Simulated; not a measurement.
# InNd3NHgAs2O6, PBE: a self-consistent calculation at fixed positions

Program: an electronic-structure code (development build), plane waves with its own PAW datasets. The cell is a stack of two films. It was generated, and needn't be a real material.

## Input

Lengths are in Å, energies in eV and positions fractional. Keys for the starting density, mixing and convergence are left out.

```yaml
crystal:
  lattice:
    - [5.127128, 0.036375, -0.07463]
    - [-0.035881, -5.000263, -0.136423]
    - [-0.153499, 0.284451, 10.699194]
  atoms:
    - { symbol: In, position: [0.528448, 0.215573, 0.364126] }
    - { symbol: Nd, position: [0.038871, 0.173734, 0.10165] }
    - { symbol: Nd, position: [0.567307, 0.695723, 0.130113] }
    - { symbol: Nd, position: [0.048367, 0.735818, 0.362917] }
    - { symbol: "N", position: [0.020353, 0.689466, 0.118816] }
    - { symbol: Hg, position: [0.917384, 0.59518, 0.867122] }
    - { symbol: As, position: [0.419323, 0.600194, 0.621641] }
    - { symbol: As, position: [0.421466, 0.063584, 0.749754] }
    - { symbol: O, position: [0.187605, 0.861002, 0.647691] }
    - { symbol: O, position: [0.225735, 0.889642, 0.875836] }
    - { symbol: O, position: [0.222258, 0.358011, 0.717822] }
    - { symbol: O, position: [0.617767, 0.187646, 0.891091] }
    - { symbol: O, position: [0.616447, 0.788767, 0.724037] }
    - { symbol: O, position: [0.626106, 0.210013, 0.615627] }
kpoints:
  mp_grid: { grid: [4, 4, 2], shift: [0.5, 0.0, 0.5] }
magnetization:
  spin_polarized: false
scf:
  occupations: { method: fermi_dirac }
  lower_state_search: "off"
hamiltonian:
  pseudopotentials: { kind: paw }
  xc: pbe
basis:
  ecutwfc: 420
```

## Result

- Free energy: -54895.2581 eV per cell, -3921.0899 eV per atom (its zero depends on the PAW datasets)
- Energy extrapolated to zero smearing: -54894.2994 eV per cell
- Valence electrons: 146
- k-points at the start of the run: 16
- Spin: not polarised

Electrons near each atom are the smooth valence density's integral over a sphere (radii in Å: In 1.40, Nd 1.40, N 1.02, Hg 1.40, As 1.40, O 0.95). The spheres may overlap, only waves up to 11 Å⁻¹ are summed, and the values aren't ionic charges.

| Atom | Electrons |
|---|---|
| In 1 | 11.34 |
| Nd 2 | 11.48 |
| Nd 3 | 11.55 |
| Nd 4 | 11.44 |
| N 5 | 4.71 |
| Hg 6 | 18.45 |
| As 7 | 15.28 |
| As 8 | 15.95 |
| O 9 | 5.78 |
| O 10 | 5.59 |
| O 11 | 5.69 |
| O 12 | 5.53 |
| O 13 | 5.93 |
| O 14 | 5.54 |

Long-wave Fourier components of the smooth valence density, as its integral over the cell times exp(-iG·r), in electrons:

| h k l | d, Å | Re | Im |
|---|---|---|---|
| 0 0 1 | 10.684 | 7.44 | 27.0 |
| 0 0 2 | 5.342 | -24.5 | -3.93 |
| 1 0 0 | 5.125 | -11.1 | -8.40 |
| 0 1 0 | 4.994 | -2.23 | 14.8 |
| 1 0 -1 | 4.675 | 13.3 | 25.6 |
| 0 1 -1 | 4.622 | 2.18 | 3.34 |
| 1 0 1 | 4.569 | 30.5 | -4.61 |
| 0 1 1 | 4.433 | -3.35 | 3.78 |
| 1 0 -2 | 3.754 | 22.8 | -9.48 |
| 0 1 -2 | 3.751 | -10.6 | -3.07 |
| 1 0 2 | 3.645 | 1.20 | 23.5 |
| 1 -1 0 | 3.605 | -13.9 | -23.4 |
| 0 0 3 | 3.561 | 5.48 | -12.7 |
| 0 1 2 | 3.554 | -3.27 | -0.93 |

This state isn't known to be the ground state.
